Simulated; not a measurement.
# Tb2O4, PBE: a self-consistent calculation at fixed positions

Program: an electronic-structure code (development build), plane waves with its own PAW datasets. The cell is a known structure type with other elements put in, at an estimated volume. It was generated, and needn't be a real material.

## Input

Lengths are in Å, energies in eV and positions fractional. Keys for the starting density, mixing and convergence are left out.

```yaml
crystal:
  lattice:
    - [2.5246341, 2.5246341, 0.0]
    - [-2.5246341, 2.5246341, 0.0]
    - [0.0, 0.0, 5.0492682]
  atoms:
    - { symbol: Tb, position: [0.0, 0.0, 0.0], spin: 7.0 }
    - { symbol: Tb, position: [0.5, 0.5, 0.5], spin: -7.0 }
    - { symbol: O, position: [0.5, 0.0, 0.25] }
    - { symbol: O, position: [0.0, 0.5, 0.75] }
    - { symbol: O, position: [0.5, 0.0, 0.75] }
    - { symbol: O, position: [0.0, 0.5, 0.25] }
kpoints:
  mp_grid: { grid: [5, 5, 4], shift: [0.5, 0.5, 0.0] }
magnetization:
  spin_polarized: true
scf:
  occupations: { method: fermi_dirac, width: 0.0176 }
hamiltonian:
  pseudopotentials: { kind: paw }
  xc: pbe
basis:
  ecutwfc: 420
```

## Result

- Free energy: -22164.4554 eV per cell, -3694.0759 eV per atom (its zero depends on the PAW datasets)
- Energy extrapolated to zero smearing: -22164.4554 eV per cell
- Valence electrons: 62
- k-points at the start of the run: 18
- Spin: collinear
- Total spin moment of the cell: about 0.0 μB

Electrons near each atom are the smooth valence density's integral over a sphere (radii in Å: Tb 1.40, O 0.95). The spheres may overlap, only waves up to 11 Å⁻¹ are summed, and the values aren't ionic charges. The spin moments are the program's own, from other spheres that don't overlap.

| Atom | Electrons | Spin moment, μB |
|---|---|---|
| Tb 1 | 17.28 | 6.24 |
| Tb 2 | 17.28 | -6.24 |
| O 3 | 5.80 | 0.00 |
| O 4 | 5.80 | 0.00 |
| O 5 | 5.80 | 0.00 |
| O 6 | 5.80 | 0.00 |

Long-wave Fourier components of the smooth valence density, as its integral over the cell times exp(-iG·r), in electrons:

| h k l | d, Å | Re | Im |
|---|---|---|---|
| 0 1 1 | 2.915 | 22.4 | 0.00 |
| 0 1 -1 | 2.915 | 22.4 | 0.00 |
| 1 0 1 | 2.915 | 22.4 | 0.00 |
| 1 0 -1 | 2.915 | 22.4 | 0.00 |
| 0 0 2 | 2.525 | 3.68 | 0.00 |
| 1 1 0 | 2.525 | 3.68 | 0.00 |
| 1 -1 0 | 2.525 | 3.68 | 0.00 |
| 0 2 0 | 1.785 | 22.8 | 0.00 |
| 1 1 2 | 1.785 | 22.8 | 0.00 |
| 1 1 -2 | 1.785 | 22.8 | 0.00 |
| 1 -1 2 | 1.785 | 22.8 | 0.00 |
| 1 -1 -2 | 1.785 | 22.8 | 0.00 |
| 2 0 0 | 1.785 | 22.8 | 0.00 |
| 0 1 3 | 1.522 | 9.26 | 0.00 |

This state isn't known to be the ground state. An open f shell has many self-consistent states, and a run often ends in a higher one.
